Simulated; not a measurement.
# Cd2V5Br, a composed functional: a self-consistent calculation at fixed positions

Program: an electronic-structure code (development build), plane waves with its own PAW datasets. The cell is a crystal's, with a point defect. It was generated, and needn't be a real material.

## Input

Lengths are in Å, energies in eV and positions fractional. Keys for the starting density, mixing and convergence are left out.

```yaml
crystal:
  lattice:
    - [5.092127, 0.001936, -5.122492]
    - [-0.019135, 5.07176, -0.021071]
    - [4.885441, -0.040205, 4.915806]
  atoms:
    - { symbol: Cd, position: [0.005064, 0.035453, 0.985959] }
    - { symbol: Cd, position: [0.519718, 0.018186, 0.458093] }
    - { symbol: V, position: [0.021975, 0.045835, 0.505723] }
    - { symbol: V, position: [0.50079, 0.000211, 0.002383] }
    - { symbol: V, position: [0.247391, 0.478088, 0.768026] }
    - { symbol: V, position: [0.754436, 0.498571, 0.241845] }
    - { symbol: V, position: [0.246035, 0.591969, 0.253731] }
    - { symbol: Br, position: [0.742266, 0.503382, 0.73993] }
kpoints:
  mp_grid: { grid: [3, 4, 3], shift: [0.0, 0.0, 0.0] }
magnetization:
  spin_polarized: false
scf:
  occupations: { method: methfessel_paxton, width: 0.0175 }
  lower_state_search: "off"
hamiltonian:
  pseudopotentials: { kind: paw }
  xc: { exchange: rpbe, correlation: vwn5 }
basis:
  ecutwfc: 420
```

## Result

- Free energy: -34158.5758 eV per cell, -4269.8220 eV per atom (its zero depends on the PAW datasets)
- Energy extrapolated to zero smearing: -34158.5760 eV per cell
- Valence electrons: 112
- k-points at the start of the run: 19
- Spin: not polarised

Electrons near each atom are the smooth valence density's integral over a sphere (radii in Å: Cd 1.40, V 1.40, Br 1.40). The spheres may overlap, only waves up to 11 Å⁻¹ are summed, and the values aren't ionic charges.

| Atom | Electrons |
|---|---|
| Cd 1 | 18.58 |
| Cd 2 | 18.59 |
| V 3 | 11.48 |
| V 4 | 11.48 |
| V 5 | 11.48 |
| V 6 | 11.46 |
| V 7 | 11.48 |
| Br 8 | 6.00 |

Long-wave Fourier components of the smooth valence density, as its integral over the cell times exp(-iG·r), in electrons:

| h k l | d, Å | Re | Im |
|---|---|---|---|
| 1 0 0 | 7.223 | 0.56 | -5.81 |
| 0 0 1 | 6.930 | 1.86 | -8.89 |
| 0 1 0 | 5.072 | 19.2 | -4.40 |
| 1 0 -1 | 5.016 | 5.67 | -7.63 |
| 1 0 1 | 4.986 | 18.2 | 4.06 |
| 1 1 0 | 4.152 | 2.72 | -0.50 |
| 1 -1 0 | 4.150 | -4.96 | 8.38 |
| 0 1 -1 | 4.115 | -7.17 | -0.66 |
| 0 1 1 | 4.071 | 6.06 | 2.20 |
| 2 0 0 | 3.611 | 16.1 | -7.96 |
| 1 1 -1 | 3.582 | 15.7 | -2.01 |
| 1 -1 1 | 3.569 | 3.86 | 14.8 |
| 1 -1 -1 | 3.551 | 18.0 | -10.7 |
| 1 1 1 | 3.541 | 5.40 | -3.20 |

This state isn't known to be the ground state.
